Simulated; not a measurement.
# As4Tm4, PBE: a self-consistent calculation at fixed positions

Program: an electronic-structure code (development build), plane waves with its own PAW datasets. The cell is a crystal's, with a point defect. It was generated, and needn't be a real material.

## Input

Lengths are in Å, energies in eV and positions fractional. Keys for the starting density, mixing and convergence are left out.

```yaml
crystal:
  lattice:
    - [-2.976842, 0.110161, 2.907389]
    - [3.114033, -6.140799, 2.824257]
    - [2.88436, 6.131449, 3.035229]
  atoms:
    - { symbol: As, position: [0.008915, 0.253432, 0.755582] }
    - { symbol: As, position: [0.995076, 0.753716, 0.250407] }
    - { symbol: As, position: [0.505863, 0.246574, 0.252278] }
    - { symbol: Tm, position: [0.495799, 0.747162, 0.748859] }
    - { symbol: As, position: [0.998439, 0.009867, 0.004545] }
    - { symbol: Tm, position: [0.005319, 0.495431, 0.491515] }
    - { symbol: Tm, position: [0.50852, 0.00138, 0.505188] }
    - { symbol: Tm, position: [0.521645, 0.505961, 0.001497] }
kpoints:
  mp_grid: { grid: [4, 3, 3], shift: [0.0, 0.5, 0.0] }
magnetization:
  spin_polarized: false
scf:
  occupations: { method: fermi_dirac }
  lower_state_search: "off"
hamiltonian:
  pseudopotentials: { kind: paw }
  xc: pbe
basis:
  ecutwfc: 420
```

## Result

- Free energy: -71073.4639 eV per cell, -8884.1830 eV per atom (its zero depends on the PAW datasets)
- Energy extrapolated to zero smearing: -71072.7789 eV per cell
- Valence electrons: 152
- k-points at the start of the run: 19
- Spin: not polarised

Electrons near each atom are the smooth valence density's integral over a sphere (radii in Å: As 1.40, Tm 1.40). The spheres may overlap, only waves up to 11 Å⁻¹ are summed, and the values aren't ionic charges.

| Atom | Electrons |
|---|---|
| As 1 | 14.03 |
| As 2 | 14.05 |
| As 3 | 13.94 |
| Tm 4 | 21.03 |
| As 5 | 13.72 |
| Tm 6 | 20.94 |
| Tm 7 | 20.86 |
| Tm 8 | 20.87 |

Long-wave Fourier components of the smooth valence density, as its integral over the cell times exp(-iG·r), in electrons:

| h k l | d, Å | Re | Im |
|---|---|---|---|
| 0 1 0 | 6.924 | -7.35 | 6.33 |
| 0 0 1 | 6.916 | -7.16 | 6.15 |
| 0 1 -1 | 6.130 | -0.23 | -0.07 |
| 0 1 1 | 4.191 | -12.8 | 0.53 |
| 1 0 0 | 4.156 | -12.5 | 2.64 |
| 0 2 -1 | 3.675 | -6.49 | 3.70 |
| 0 1 -2 | 3.671 | -7.40 | -3.64 |
| 1 -1 0 | 3.642 | -6.03 | 6.99 |
| 1 0 1 | 3.578 | -3.49 | -5.56 |
| 1 0 -1 | 3.547 | -7.12 | 9.73 |
| 1 -1 1 | 3.526 | 11.8 | -2.12 |
| 1 1 0 | 3.489 | -6.33 | -8.28 |
| 0 2 0 | 3.462 | 11.7 | -1.98 |
| 0 0 2 | 3.458 | 11.7 | 0.72 |

This state isn't known to be the ground state.
